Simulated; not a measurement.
# Be2B4O8, a composed functional: a self-consistent calculation at fixed positions

Program: an electronic-structure code (development build), plane waves with its own PAW datasets. The cell is a known structure type with other elements put in, at an estimated volume. It was generated, and needn't be a real material.

## Input

Lengths are in Å, energies in eV and positions fractional. Keys for the starting density, mixing and convergence are left out.

```yaml
crystal:
  lattice:
    - [0.0, 3.7042, 3.7042]
    - [3.7042, 0.0, 3.7042]
    - [3.7042, 3.7042, 0.0]
  atoms:
    - { symbol: Be, position: [0.0, 0.0, 0.0] }
    - { symbol: Be, position: [0.25, 0.25, 0.25] }
    - { symbol: B, position: [0.625, 0.625, 0.625] }
    - { symbol: B, position: [0.125, 0.625, 0.625] }
    - { symbol: B, position: [0.625, 0.625, 0.125] }
    - { symbol: B, position: [0.625, 0.125, 0.625] }
    - { symbol: O, position: [0.376, 0.376, 0.376] }
    - { symbol: O, position: [0.378, 0.874, 0.874] }
    - { symbol: O, position: [0.376, 0.376, 0.872] }
    - { symbol: O, position: [0.874, 0.378, 0.874] }
    - { symbol: O, position: [0.872, 0.376, 0.376] }
    - { symbol: O, position: [0.874, 0.874, 0.874] }
    - { symbol: O, position: [0.376, 0.872, 0.376] }
    - { symbol: O, position: [0.874, 0.874, 0.378] }
kpoints:
  mp_grid: { grid: [4, 4, 4], shift: [0.0, 0.0, 0.0] }
magnetization:
  spin_polarized: false
scf:
  occupations: { method: fermi_dirac, width: 0.1148 }
  lower_state_search: "off"
hamiltonian:
  pseudopotentials: { kind: paw }
  xc:
    exchange: { pbe: { weight: 1.0, kappa: 0.503, mu: 0.1488 } }
    correlation: { pbe: { weight: 1.0, beta: 0.034 } }
basis:
  ecutwfc: 420
```

## Result

- Free energy: -5302.7372 eV per cell, -378.7669 eV per atom (its zero depends on the PAW datasets)
- Energy extrapolated to zero smearing: -5302.7372 eV per cell
- Valence electrons: 64
- k-points at the start of the run: 8
- Spin: not polarised

Electrons near each atom are the smooth valence density's integral over a sphere (radii in Å: Be 1.31, B 1.15, O 0.95). The spheres may overlap, only waves up to 11 Å⁻¹ are summed, and the values aren't ionic charges.

| Atom | Electrons |
|---|---|
| Be 1 | 4.65 |
| Be 2 | 4.65 |
| B 3 | 2.68 |
| B 4 | 2.68 |
| B 5 | 2.68 |
| B 6 | 2.68 |
| O 7 | 5.73 |
| O 8 | 5.73 |
| O 9 | 5.73 |
| O 10 | 5.73 |
| O 11 | 5.73 |
| O 12 | 5.73 |
| O 13 | 5.73 |
| O 14 | 5.73 |

Long-wave Fourier components of the smooth valence density, as its integral over the cell times exp(-iG·r), in electrons:

| h k l | d, Å | Re | Im |
|---|---|---|---|
| 0 1 0 | 4.277 | -1.76 | 1.76 |
| 1 0 0 | 4.277 | -1.76 | 1.76 |
| 1 1 1 | 4.277 | -1.76 | -1.76 |
| 0 0 1 | 4.277 | -1.76 | 1.76 |
| 0 1 -1 | 2.619 | 0.67 | 0.00 |
| 1 0 -1 | 2.619 | 0.67 | 0.00 |
| 1 1 2 | 2.619 | 0.67 | 0.00 |
| 1 2 1 | 2.619 | 0.67 | 0.00 |
| 1 -1 0 | 2.619 | 0.67 | 0.00 |
| 2 1 1 | 2.619 | 0.67 | 0.00 |
| 0 1 2 | 2.234 | 0.95 | 0.95 |
| 0 2 1 | 2.234 | 0.95 | 0.95 |
| 1 0 2 | 2.234 | 0.95 | 0.95 |
| 1 1 -1 | 2.234 | 0.95 | -0.95 |

This state isn't known to be the ground state.
